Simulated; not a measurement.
# Te2RuSc6, PBE: a self-consistent calculation at fixed positions

Program: an electronic-structure code (development build), plane waves with its own PAW datasets. The cell is a known structure type with other elements put in, then strained and with its atoms displaced. It was generated, and needn't be a real material.

## Input

Lengths are in Å, energies in eV and positions fractional. Keys for the starting density, mixing and convergence are left out.

```yaml
crystal:
  lattice:
    - [7.361465, 0.026565, -0.070149]
    - [-3.657726, 6.55127, 0.062307]
    - [-0.035539, 0.015931, 3.709291]
  atoms:
    - { symbol: Te, position: [0.371427, 0.687823, 0.018349] }
    - { symbol: Te, position: [0.698666, 0.378794, 0.974435] }
    - { symbol: Ru, position: [9.6e-05, 0.986126, 0.51841] }
    - { symbol: Sc, position: [0.617482, 0.008618, 0.487612] }
    - { symbol: Sc, position: [0.371873, 0.38554, 0.44043] }
    - { symbol: Sc, position: [0.036074, 0.636632, 0.505236] }
    - { symbol: Sc, position: [0.270446, 0.025239, 0.057439] }
    - { symbol: Sc, position: [0.75167, 0.75342, 0.023574] }
    - { symbol: Sc, position: [0.041176, 0.241174, 0.011802] }
kpoints:
  mp_grid: { grid: [3, 3, 5], shift: [0.0, 0.5, 0.5] }
magnetization:
  spin_polarized: false
scf:
  occupations: { method: fermi_dirac }
  lower_state_search: "off"
hamiltonian:
  pseudopotentials: { kind: paw }
  xc: pbe
basis:
  ecutwfc: 420
```

## Result

- Free energy: -32657.8993 eV per cell, -3628.6555 eV per atom (its zero depends on the PAW datasets)
- Energy extrapolated to zero smearing: -32657.7728 eV per cell
- Valence electrons: 114
- k-points at the start of the run: 23
- Spin: not polarised

Electrons near each atom are the smooth valence density's integral over a sphere (radii in Å: Te 1.40, Ru 1.40, Sc 1.40). The spheres may overlap, only waves up to 11 Å⁻¹ are summed, and the values aren't ionic charges.

| Atom | Electrons |
|---|---|
| Te 1 | 14.45 |
| Te 2 | 14.33 |
| Ru 3 | 15.45 |
| Sc 4 | 9.62 |
| Sc 5 | 9.78 |
| Sc 6 | 9.64 |
| Sc 7 | 9.85 |
| Sc 8 | 9.96 |
| Sc 9 | 9.87 |

Long-wave Fourier components of the smooth valence density, as its integral over the cell times exp(-iG·r), in electrons:

| h k l | d, Å | Re | Im |
|---|---|---|---|
| 0 1 0 | 6.564 | 5.15 | 3.46 |
| 1 0 0 | 6.440 | 3.99 | -1.84 |
| 1 -1 0 | 6.401 | 9.95 | -0.29 |
| 1 1 0 | 3.773 | 12.1 | -3.17 |
| 1 -2 0 | 3.750 | 15.9 | 6.49 |
| 0 0 1 | 3.709 | 10.4 | -5.57 |
| 2 -1 0 | 3.680 | 18.8 | -7.61 |
| 0 2 0 | 3.282 | 3.06 | 1.54 |
| 0 1 1 | 3.241 | -11.7 | -0.90 |
| 1 -1 -1 | 3.238 | -6.49 | 2.92 |
| 1 0 -1 | 3.232 | -6.54 | -1.16 |
| 2 0 0 | 3.220 | 0.76 | -0.45 |
| 0 1 -1 | 3.217 | -12.3 | 0.57 |
| 2 -2 0 | 3.200 | 1.57 | 3.20 |

This state isn't known to be the ground state.
